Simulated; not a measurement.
# TeCu2Na2O6, PBEsol: a self-consistent calculation at fixed positions

Program: an electronic-structure code (development build), plane waves with its own PAW datasets. The cell matches entry 4309206 of the Crystallography Open Database, at 1.050 times its volume per atom.

## Input

Lengths are in Å, energies in eV and positions fractional. Keys for the starting density, mixing and convergence are left out.

```yaml
crystal:
  lattice:
    - [2.89926175, 4.40796116, 0.0]
    - [2.89926175, -4.40796116, 0.0]
    - [2.4293658, 0.0, -5.52377476]
  atoms:
    - { symbol: Te, position: [0.0, 0.0, 0.0] }
    - { symbol: Cu, position: [0.66475, 0.33525, 0.0] }
    - { symbol: Cu, position: [0.33525, 0.66475, 0.0] }
    - { symbol: Na, position: [0.18392, 0.81608, 0.5] }
    - { symbol: Na, position: [0.81608, 0.18392, 0.5] }
    - { symbol: O, position: [0.3568, 0.0304, 0.7879] }
    - { symbol: O, position: [0.9696, 0.6432, 0.2121] }
    - { symbol: O, position: [0.6432, 0.9696, 0.2121] }
    - { symbol: O, position: [0.0304, 0.3568, 0.7879] }
    - { symbol: O, position: [0.7574, 0.7574, 0.836] }
    - { symbol: O, position: [0.2426, 0.2426, 0.164] }
kpoints:
  mp_grid: { grid: [4, 4, 3], shift: [0.0, 0.0, 0.5] }
magnetization:
  spin_polarized: false
scf:
  occupations: { method: fermi_dirac }
  lower_state_search: "off"
hamiltonian:
  pseudopotentials: { kind: paw }
  xc: pbesol
basis:
  ecutwfc: 420
```

## Result

- Free energy: -26392.7366 eV per cell, -2399.3397 eV per atom (its zero depends on the PAW datasets)
- Energy extrapolated to zero smearing: -26392.6480 eV per cell
- Valence electrons: 108
- k-points at the start of the run: 17
- Spin: not polarised

Electrons near each atom are the smooth valence density's integral over a sphere (radii in Å: Te 1.40, Cu 1.40, Na 1.40, O 0.95). The spheres may overlap, only waves up to 11 Å⁻¹ are summed, and the values aren't ionic charges.

| Atom | Electrons |
|---|---|
| Te 1 | 15.04 |
| Cu 2 | 18.78 |
| Cu 3 | 18.78 |
| Na 4 | 8.38 |
| Na 5 | 8.38 |
| O 6 | 5.66 |
| O 7 | 5.66 |
| O 8 | 5.66 |
| O 9 | 5.66 |
| O 10 | 5.66 |
| O 11 | 5.66 |

Long-wave Fourier components of the smooth valence density, as its integral over the cell times exp(-iG·r), in electrons:

| h k l | d, Å | Re | Im |
|---|---|---|---|
| 0 0 1 | 5.524 | 42.6 | 0.00 |
| 0 1 0 | 4.547 | 5.50 | 0.00 |
| 1 0 0 | 4.547 | 5.50 | 0.00 |
| 1 -1 0 | 4.408 | -13.5 | 0.00 |
| 0 1 1 | 4.316 | -8.99 | 0.00 |
| 1 0 1 | 4.316 | -8.99 | 0.00 |
| 1 -1 1 | 3.445 | 7.75 | 0.00 |
| 1 -1 -1 | 3.445 | 7.75 | 0.00 |
| 0 1 -1 | 3.034 | -10.9 | 0.00 |
| 1 0 -1 | 3.034 | -10.9 | 0.00 |
| 1 1 1 | 2.889 | 26.8 | 0.00 |
| 0 1 2 | 2.834 | -7.11 | 0.00 |
| 1 0 2 | 2.834 | -7.11 | 0.00 |
| 0 0 2 | 2.762 | 30.2 | 0.00 |

This state isn't known to be the ground state.
